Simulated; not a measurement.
# Tl3Au3Sb2, ωPBEh: a self-consistent calculation at fixed positions

Program: an electronic-structure code (development build), plane waves with its own PAW datasets. The cell is a known structure type with other elements put in, then strained and with its atoms displaced. It was generated, and needn't be a real material.

## Input

Lengths are in Å, energies in eV and positions fractional. Keys for the starting density, mixing and convergence are left out.

```yaml
crystal:
  lattice:
    - [3.05101, 5.232404, 0.022058]
    - [-3.04289, 5.227716, 0.010554]
    - [-3.032687, 1.762134, 6.732799]
  atoms:
    - { symbol: Tl, position: [0.52909, 0.981374, 0.509629] }
    - { symbol: Tl, position: [0.085409, 0.83522, 0.243249] }
    - { symbol: Tl, position: [0.899287, 0.173507, 0.782027] }
    - { symbol: Au, position: [0.47622, 0.520113, 0.982092] }
    - { symbol: Au, position: [0.984663, 0.52164, 0.999752] }
    - { symbol: Au, position: [0.470834, 0.035014, 0.001054] }
    - { symbol: Sb, position: [0.243573, 0.485891, 0.770909] }
    - { symbol: Sb, position: [0.730949, 0.500854, 0.277306] }
kpoints:
  mp_grid: { grid: [2, 2, 2], shift: [0, 0, 0] }
magnetization:
  spin_polarized: false
scf:
  occupations: { method: fermi_dirac, width: 0.0522 }
hamiltonian:
  pseudopotentials: { kind: paw }
  xc: wpbeh
basis:
  ecutwfc: 420
```

## Result

The hybrid ran on the mesh above. Its free energy and density were then corrected to a 4×4×3 mesh, by adding the change that a PBE run showed between the two meshes.

- Free energy: -86696.9823 eV per cell, -10837.1228 eV per atom (its zero depends on the PAW datasets)
- Valence electrons: 126
- k-points at the start of the run: 8
- Spin: not polarised

Electrons near each atom are the smooth valence density's integral over a sphere (radii in Å: Tl 1.40, Au 1.40, Sb 1.40). The spheres may overlap, only waves up to 11 Å⁻¹ are summed, and the values aren't ionic charges.

| Atom | Electrons |
|---|---|
| Tl 1 | 11.12 |
| Tl 2 | 11.19 |
| Tl 3 | 11.21 |
| Au 4 | 18.14 |
| Au 5 | 18.10 |
| Au 6 | 18.24 |
| Sb 7 | 14.01 |
| Sb 8 | 13.25 |

Long-wave Fourier components of the smooth valence density, as its integral over the cell times exp(-iG·r), in electrons:

| h k l | d, Å | Re | Im |
|---|---|---|---|
| 0 0 1 | 6.733 | 42.2 | 2.37 |
| 1 0 0 | 5.106 | -9.53 | -1.17 |
| 0 1 1 | 5.092 | -5.96 | -3.97 |
| 1 1 0 | 5.055 | -8.12 | 2.58 |
| 0 1 0 | 4.667 | -19.9 | 0.55 |
| 1 0 -1 | 4.659 | -15.9 | -6.96 |
| 1 1 1 | 4.656 | -18.4 | 2.18 |
| 1 0 1 | 3.658 | 8.16 | -7.84 |
| 0 1 2 | 3.643 | 9.94 | -7.23 |
| 1 1 -1 | 3.622 | 8.58 | 4.69 |
| 0 0 2 | 3.366 | 12.5 | 10.1 |
| 1 1 2 | 3.207 | -30.0 | 6.86 |
| 0 1 -1 | 3.205 | -31.8 | -0.03 |
| 1 0 -2 | 3.196 | -27.7 | -1.34 |

This state isn't known to be the ground state.
